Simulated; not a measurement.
# Tm2Mn4O8, revPBE: a self-consistent calculation at fixed positions

Program: an electronic-structure code (development build), plane waves with its own PAW datasets. The cell is a known structure type with other elements put in, at an estimated volume. It was generated, and needn't be a real material.

## Input

Lengths are in Å, energies in eV and positions fractional. Keys for the starting density, mixing and convergence are left out.

```yaml
crystal:
  lattice:
    - [0.0, 4.41588833, 4.41588833]
    - [4.41588833, 0.0, 4.41588833]
    - [4.41588833, 4.41588833, 0.0]
  atoms:
    - { symbol: Tm, position: [0.125, 0.125, 0.125] }
    - { symbol: Tm, position: [0.875, 0.875, 0.875] }
    - { symbol: Mn, position: [0.5, 0.5, 0.5] }
    - { symbol: Mn, position: [0.0, 0.5, 0.5] }
    - { symbol: Mn, position: [0.5, 0.5, 0.0] }
    - { symbol: Mn, position: [0.5, 0.0, 0.5] }
    - { symbol: O, position: [0.2647, 0.2647, 0.2647] }
    - { symbol: O, position: [0.2941, 0.7353, 0.7353] }
    - { symbol: O, position: [0.2647, 0.2647, 0.7059] }
    - { symbol: O, position: [0.7353, 0.2941, 0.7353] }
    - { symbol: O, position: [0.7059, 0.2647, 0.2647] }
    - { symbol: O, position: [0.7353, 0.7353, 0.7353] }
    - { symbol: O, position: [0.2647, 0.7059, 0.2647] }
    - { symbol: O, position: [0.7353, 0.7353, 0.2941] }
kpoints:
  mp_grid: { grid: [4, 4, 4], shift: [0.0, 0.0, 0.0] }
magnetization:
  spin_polarized: false
scf:
  occupations: { method: fermi_dirac }
  lower_state_search: "off"
hamiltonian:
  pseudopotentials: { kind: paw }
  xc: revpbe
basis:
  ecutwfc: 420
```

## Result

- Free energy: -46001.2022 eV per cell, -3285.8002 eV per atom (its zero depends on the PAW datasets)
- Energy extrapolated to zero smearing: -46000.3767 eV per cell
- Valence electrons: 154
- k-points at the start of the run: 8
- Spin: not polarised

Electrons near each atom are the smooth valence density's integral over a sphere (radii in Å: Tm 1.40, Mn 1.40, O 0.95). The spheres may overlap, only waves up to 11 Å⁻¹ are summed, and the values aren't ionic charges.

| Atom | Electrons |
|---|---|
| Tm 1 | 21.21 |
| Tm 2 | 21.21 |
| Mn 3 | 14.67 |
| Mn 4 | 14.67 |
| Mn 5 | 14.67 |
| Mn 6 | 14.67 |
| O 7 | 5.68 |
| O 8 | 5.68 |
| O 9 | 5.68 |
| O 10 | 5.68 |
| O 11 | 5.68 |
| O 12 | 5.68 |
| O 13 | 5.68 |
| O 14 | 5.68 |

Long-wave Fourier components of the smooth valence density, as its integral over the cell times exp(-iG·r), in electrons:

| h k l | d, Å | Re | Im |
|---|---|---|---|
| 0 0 1 | 5.099 | -4.12 | 0.00 |
| 0 1 0 | 5.099 | -4.12 | 0.00 |
| 1 0 0 | 5.099 | -4.12 | 0.00 |
| 1 1 1 | 5.099 | 4.12 | 0.00 |
| 1 2 1 | 3.123 | -33.5 | 0.00 |
| 2 1 1 | 3.123 | -33.5 | 0.00 |
| 0 1 -1 | 3.123 | 33.5 | 0.00 |
| 1 0 -1 | 3.123 | 33.5 | 0.00 |
| 1 1 2 | 3.123 | -33.5 | 0.00 |
| 1 -1 0 | 3.123 | 33.5 | 0.00 |
| 0 1 2 | 2.663 | -38.5 | 0.00 |
| 0 2 1 | 2.663 | -38.5 | 0.00 |
| 1 0 2 | 2.663 | -38.5 | 0.00 |
| 1 1 -1 | 2.663 | 38.5 | 0.00 |

This state isn't known to be the ground state.
